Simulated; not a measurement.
# NClSr2, r2SCAN: a self-consistent calculation at fixed positions

Program: an electronic-structure code (development build), plane waves with its own PAW datasets. The cell is strained, with displaced atoms. It was generated, and needn't be a real material.

## Input

Lengths are in Å, energies in eV and positions fractional. Keys for the starting density, mixing and convergence are left out.

```yaml
crystal:
  lattice:
    - [1.955363, 3.41269, -0.022473]
    - [-2.06125, 3.473824, -0.055322]
    - [0.09414, -2.375964, 7.023317]
  atoms:
    - { symbol: "N", position: [0.537679, 0.436715, 0.5088] }
    - { symbol: Cl, position: [0.99992, 0.970613, 0.974107] }
    - { symbol: Sr, position: [0.248133, 0.18694, 0.669176] }
    - { symbol: Sr, position: [0.787917, 0.756104, 0.31314] }
kpoints:
  mp_grid: { grid: [5, 5, 3], shift: [0.0, 0.0, 0.5] }
magnetization:
  spin_polarized: false
scf:
  occupations: { method: fermi_dirac }
  lower_state_search: "off"
hamiltonian:
  pseudopotentials: { kind: paw }
  xc: r2scan
basis:
  ecutwfc: 500
```

## Result

- Free energy: -8584.9957 eV per cell, -2146.2489 eV per atom (its zero depends on the PAW datasets)
- Energy extrapolated to zero smearing: -8584.9957 eV per cell
- Valence electrons: 32
- k-points at the start of the run: 38
- Spin: not polarised

Electrons near each atom are the smooth valence density's integral over a sphere (radii in Å: N 1.02, Cl 1.28, Sr 1.40). The spheres may overlap, only waves up to 11 Å⁻¹ are summed, and the values aren't ionic charges.

| Atom | Electrons |
|---|---|
| N 1 | 4.73 |
| Cl 2 | 6.24 |
| Sr 3 | 8.14 |
| Sr 4 | 8.08 |

Long-wave Fourier components of the smooth valence density, as its integral over the cell times exp(-iG·r), in electrons:

| h k l | d, Å | Re | Im |
|---|---|---|---|
| 0 0 1 | 6.995 | -6.10 | 0.93 |
| 0 0 2 | 3.498 | 1.40 | 0.18 |
| 0 1 0 | 3.452 | 2.68 | -0.43 |
| 1 1 -1 | 3.408 | 1.39 | -0.76 |
| 1 0 0 | 3.380 | 1.52 | 0.79 |
| 0 1 -1 | 3.358 | -2.47 | 0.56 |
| 1 0 -1 | 3.252 | -1.84 | 0.30 |
| 1 1 0 | 3.248 | -1.91 | 0.71 |
| 1 1 -2 | 2.908 | 14.4 | 0.13 |
| 0 1 1 | 2.886 | 13.2 | 3.99 |
| 1 0 1 | 2.870 | 14.0 | -0.88 |
| 0 1 -2 | 2.729 | 5.42 | -1.60 |
| 1 0 -2 | 2.649 | 5.10 | -1.75 |
| 1 1 1 | 2.632 | 5.19 | 1.31 |

This state isn't known to be the ground state.
